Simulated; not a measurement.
# Yb2Pt6, r2SCAN: a self-consistent calculation at fixed positions

Program: an electronic-structure code (development build), plane waves with its own PAW datasets. The cell is a known structure type with other elements put in, at an estimated volume. It was generated, and needn't be a real material.

## Input

Lengths are in Å, energies in eV and positions fractional. Keys for the starting density, mixing and convergence are left out.

```yaml
crystal:
  lattice:
    - [2.85053052, 4.93726324, 0.0]
    - [-2.85053052, 4.93726324, 0.0]
    - [0.0, 0.0, 4.84550593]
  atoms:
    - { symbol: Yb, position: [0.3333, 0.3334, 0.25] }
    - { symbol: Yb, position: [0.6666, 0.6667, 0.75] }
    - { symbol: Pt, position: [0.833, 0.833, 0.25] }
    - { symbol: Pt, position: [0.167, 0.666, 0.75] }
    - { symbol: Pt, position: [0.334, 0.833, 0.25] }
    - { symbol: Pt, position: [0.167, 0.167, 0.75] }
    - { symbol: Pt, position: [0.833, 0.334, 0.25] }
    - { symbol: Pt, position: [0.666, 0.167, 0.75] }
kpoints:
  mp_grid: { grid: [4, 4, 4], shift: [0.0, 0.0, 0.5] }
magnetization:
  spin_polarized: false
scf:
  occupations: { method: fermi_dirac }
  lower_state_search: standard
hamiltonian:
  pseudopotentials: { kind: paw }
  xc: r2scan
basis:
  ecutwfc: 500
```

## Result

- Free energy: -102838.9292 eV per cell, -12854.8662 eV per atom (its zero depends on the PAW datasets)
- Energy extrapolated to zero smearing: -102838.6726 eV per cell
- Valence electrons: 156
- k-points at the start of the run: 14
- Spin: not polarised

Electrons near each atom are the smooth valence density's integral over a sphere (radii in Å: Yb 1.40, Pt 1.40). The spheres may overlap, only waves up to 11 Å⁻¹ are summed, and the values aren't ionic charges.

| Atom | Electrons |
|---|---|
| Yb 1 | 22.27 |
| Yb 2 | 22.27 |
| Pt 3 | 17.04 |
| Pt 4 | 17.04 |
| Pt 5 | 17.04 |
| Pt 6 | 17.04 |
| Pt 7 | 17.04 |
| Pt 8 | 17.04 |

Long-wave Fourier components of the smooth valence density, as the integral over the cell of the density times exp(-iG·r), in electrons:

| h k l | d, Å | Re | Im |
|---|---|---|---|
| 0 1 0 | 4.937 | -5.83 | 0.01 |
| 1 0 0 | 4.937 | -5.83 | -0.01 |
| 1 1 0 | 4.937 | -5.82 | 0.00 |
| 0 1 1 | 3.458 | -9.39 | 0.01 |
| 0 1 -1 | 3.458 | 9.39 | -0.01 |
| 1 0 1 | 3.458 | -9.39 | -0.01 |
| 1 0 -1 | 3.458 | 9.39 | 0.01 |
| 1 1 1 | 3.458 | 9.40 | 0.00 |
| 1 1 -1 | 3.458 | -9.40 | 0.00 |
| 1 -1 0 | 2.850 | 11.1 | 0.02 |
| 1 2 0 | 2.850 | 11.1 | -0.01 |
| 2 1 0 | 2.850 | 11.1 | 0.01 |
| 0 2 0 | 2.469 | -40.6 | 0.01 |
| 2 0 0 | 2.469 | -40.6 | -0.01 |

This state isn't known to be the ground state.
